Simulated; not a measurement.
# C15, r2SCAN: a self-consistent calculation at fixed positions

Program: an electronic-structure code (development build), plane waves with its own PAW datasets. The cell is a crystal's, with a point defect. It was generated, and needn't be a real material.

## Input

Lengths are in Å, energies in eV and positions fractional. Keys for the starting density, mixing and convergence are left out.

```yaml
crystal:
  lattice:
    - [0.0, 3.58411579, 3.58411579]
    - [3.58411579, 0.0, 3.58411579]
    - [3.58411579, 3.58411579, 0.0]
  atoms:
    - { symbol: C, position: [0.0, 0.0, 0.5] }
    - { symbol: C, position: [0.0, 0.5, 0.0] }
    - { symbol: C, position: [0.0, 0.5, 0.5] }
    - { symbol: C, position: [0.5, 0.0, 0.0] }
    - { symbol: C, position: [0.5, 0.0, 0.5] }
    - { symbol: C, position: [0.5, 0.5, 0.0] }
    - { symbol: C, position: [0.5, 0.5, 0.5] }
    - { symbol: C, position: [0.132878458, 0.132878458, 0.132878458], spin: 0.25 }
    - { symbol: C, position: [0.132878458, 0.132878458, 0.601364626], spin: 0.25 }
    - { symbol: C, position: [0.132878458, 0.601364626, 0.132878458], spin: 0.25 }
    - { symbol: C, position: [0.125, 0.625, 0.625] }
    - { symbol: C, position: [0.601364626, 0.132878458, 0.132878458], spin: 0.25 }
    - { symbol: C, position: [0.625, 0.125, 0.625] }
    - { symbol: C, position: [0.625, 0.625, 0.125] }
    - { symbol: C, position: [0.625, 0.625, 0.625] }
kpoints:
  mp_grid: { grid: [4, 4, 4], shift: [0.0, 0.0, 0.0] }
magnetization:
  spin_polarized: true
scf:
  occupations: { method: gaussian, width: 0.0197 }
hamiltonian:
  pseudopotentials: { kind: paw }
  xc: r2scan
basis:
  ecutwfc: 500
total_charge: -3
```

## Result

- Free energy: -3724.0132 eV per cell, -248.2675 eV per atom (its zero depends on the PAW datasets)
- Energy extrapolated to zero smearing: -3724.0122 eV per cell
- Valence electrons: 63
- k-points at the start of the run: 8
- Spin: collinear
- Total spin moment of the cell: about 0.9 μB

Electrons near each atom are the smooth valence density's integral over a sphere (radii in Å: C 1.06). The spheres may overlap, only waves up to 11 Å⁻¹ are summed, and the values aren't ionic charges. The spin moments are the program's own, from other spheres that don't overlap.

| Atom | Electrons | Spin moment, μB |
|---|---|---|
| C 1 | 4.85 | -0.01 |
| C 2 | 4.85 | -0.01 |
| C 3 | 4.85 | -0.01 |
| C 4 | 4.85 | -0.01 |
| C 5 | 4.85 | -0.01 |
| C 6 | 4.85 | -0.01 |
| C 7 | 4.79 | 0.00 |
| C 8 | 4.72 | 0.13 |
| C 9 | 4.72 | 0.13 |
| C 10 | 4.72 | 0.13 |
| C 11 | 4.78 | 0.01 |
| C 12 | 4.72 | 0.13 |
| C 13 | 4.78 | 0.01 |
| C 14 | 4.78 | 0.01 |
| C 15 | 4.78 | 0.01 |

Long-wave Fourier components of the smooth valence density, as its integral over the cell times exp(-iG·r), in electrons:

| h k l | d, Å | Re | Im |
|---|---|---|---|
| 0 0 1 | 4.139 | -3.04 | -0.84 |
| 0 1 0 | 4.139 | -3.04 | -0.84 |
| 1 0 0 | 4.139 | -3.04 | -0.84 |
| 1 1 1 | 4.139 | -3.04 | 0.84 |
| 0 1 1 | 3.584 | -3.56 | 0.00 |
| 1 0 1 | 3.584 | -3.56 | 0.00 |
| 1 1 0 | 3.584 | -3.56 | 0.00 |
| 0 1 -1 | 2.534 | -1.61 | 0.00 |
| 1 0 -1 | 2.534 | -1.61 | 0.00 |
| 1 1 2 | 2.534 | -1.61 | 0.00 |
| 1 -1 0 | 2.534 | -1.61 | 0.00 |
| 1 2 1 | 2.534 | -1.61 | 0.00 |
| 2 1 1 | 2.534 | -1.61 | 0.00 |
| 0 1 2 | 2.161 | -1.57 | 0.19 |

This state isn't known to be the ground state.
